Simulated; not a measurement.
# ThSb, RPBE: a self-consistent calculation at fixed positions

Program: an electronic-structure code (development build), plane waves with its own PAW datasets. The cell is a known structure type with other elements put in, at an estimated volume. It was generated, and needn't be a real material.

## Input

Lengths are in Å, energies in eV and positions fractional. Keys for the starting density, mixing and convergence are left out.

```yaml
crystal:
  lattice:
    - [0.0, 3.141057, 3.141057]
    - [3.141057, 0.0, 3.141057]
    - [3.141057, 3.141057, 0.0]
  atoms:
    - { symbol: Th, position: [0.0, 0.0, 0.0] }
    - { symbol: Sb, position: [0.5, 0.5, 0.5] }
kpoints:
  mp_grid: { grid: [5, 5, 5], shift: [0.0, 0.0, 0.0] }
magnetization:
  spin_polarized: false
scf:
  occupations: { method: fermi_dirac }
  lower_state_search: "off"
hamiltonian:
  pseudopotentials: { kind: paw }
  xc: rpbe
basis:
  ecutwfc: 420
```

## Result

- Free energy: -19746.7977 eV per cell, -9873.3988 eV per atom (its zero depends on the PAW datasets)
- Energy extrapolated to zero smearing: -19746.7760 eV per cell
- Valence electrons: 27
- k-points at the start of the run: 10
- Spin: not polarised

Electrons near each atom are the smooth valence density's integral over a sphere (radii in Å: Th 1.40, Sb 1.40). The spheres may overlap, only waves up to 11 Å⁻¹ are summed, and the values aren't ionic charges.

| Atom | Electrons |
|---|---|
| Th 1 | 8.54 |
| Sb 2 | 13.39 |

Long-wave Fourier components of the smooth valence density, as its integral over the cell times exp(-iG·r), in electrons:

| h k l | d, Å | Re | Im |
|---|---|---|---|
| 0 1 0 | 3.627 | -5.03 | 0.00 |
| 1 0 0 | 3.627 | -5.03 | 0.00 |
| 1 1 1 | 3.627 | -5.03 | 0.00 |
| 0 0 1 | 3.627 | -5.03 | 0.00 |
| 0 1 1 | 3.141 | 13.3 | 0.00 |
| 1 0 1 | 3.141 | 13.3 | 0.00 |
| 1 1 0 | 3.141 | 13.3 | 0.00 |
| 1 1 2 | 2.221 | 8.27 | 0.00 |
| 1 2 1 | 2.221 | 8.27 | 0.00 |
| 1 -1 0 | 2.221 | 8.27 | 0.00 |
| 2 1 1 | 2.221 | 8.27 | 0.00 |
| 0 1 -1 | 2.221 | 8.27 | 0.00 |
| 1 0 -1 | 2.221 | 8.27 | 0.00 |
| 1 2 2 | 1.894 | -4.60 | 0.00 |

This state isn't known to be the ground state.
